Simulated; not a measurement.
# B6Si, a composed functional: a self-consistent calculation at fixed positions

Program: an electronic-structure code (development build), plane waves with its own PAW datasets. The cell is strained, with displaced atoms. It was generated, and needn't be a real material.

## Input

Lengths are in Å, energies in eV and positions fractional. Keys for the starting density, mixing and convergence are left out.

```yaml
crystal:
  lattice:
    - [4.175277, 0.069876, -0.025755]
    - [0.069876, 4.24466, -0.063275]
    - [-0.025755, -0.063275, 4.177885]
  atoms:
    - { symbol: B, position: [0.214038, 0.459966, 0.484231] }
    - { symbol: B, position: [0.486708, 0.231993, 0.496261] }
    - { symbol: B, position: [0.784122, 0.497242, 0.500472] }
    - { symbol: B, position: [0.525043, 0.786909, 0.513875] }
    - { symbol: B, position: [0.50166, 0.513061, 0.215798] }
    - { symbol: B, position: [0.501413, 0.495746, 0.772861] }
    - { symbol: Si, position: [0.955878, 0.032197, 0.998386] }
kpoints:
  mp_grid: { grid: [4, 4, 4], shift: [0.0, 0.0, 0.0] }
magnetization:
  spin_polarized: false
scf:
  occupations: { method: fermi_dirac, width: 0.0382 }
  lower_state_search: "off"
hamiltonian:
  pseudopotentials: { kind: paw }
  xc: { exchange: { b88: 0.54, rpbe: 0.46 }, correlation: pbesol }
basis:
  ecutwfc: 420
```

## Result

- Free energy: -1579.8346 eV per cell, -225.6907 eV per atom (its zero depends on the PAW datasets)
- Energy extrapolated to zero smearing: -1579.8343 eV per cell
- Valence electrons: 22
- k-points at the start of the run: 36
- Spin: not polarised

Electrons near each atom are the smooth valence density's integral over a sphere (radii in Å: B 1.15, Si 1.40). The spheres may overlap, only waves up to 11 Å⁻¹ are summed, and the values aren't ionic charges.

| Atom | Electrons |
|---|---|
| B 1 | 3.70 |
| B 2 | 3.90 |
| B 3 | 3.75 |
| B 4 | 3.48 |
| B 5 | 3.61 |
| B 6 | 3.73 |
| Si 7 | 2.43 |

Long-wave Fourier components of the smooth valence density, as its integral over the cell times exp(-iG·r), in electrons:

| h k l | d, Å | Re | Im |
|---|---|---|---|
| 0 1 0 | 4.242 | -5.74 | -0.87 |
| 0 0 1 | 4.176 | -5.67 | -0.02 |
| 1 0 0 | 4.173 | -5.56 | 0.68 |
| 1 1 0 | 3.025 | 2.08 | -0.08 |
| 0 1 -1 | 3.021 | 2.80 | 0.18 |
| 1 0 -1 | 2.969 | 2.68 | 0.26 |
| 1 0 1 | 2.935 | 2.31 | -0.03 |
| 0 1 1 | 2.933 | 2.56 | 0.46 |
| 1 -1 0 | 2.927 | 3.07 | 0.40 |
| 1 1 -1 | 2.485 | 2.00 | -0.04 |
| 1 1 1 | 2.416 | 1.98 | 0.06 |
| 1 -1 1 | 2.411 | 0.95 | 0.21 |
| 1 -1 -1 | 2.383 | 0.70 | 0.16 |
| 0 2 0 | 2.121 | 1.45 | 0.42 |

This state isn't known to be the ground state.
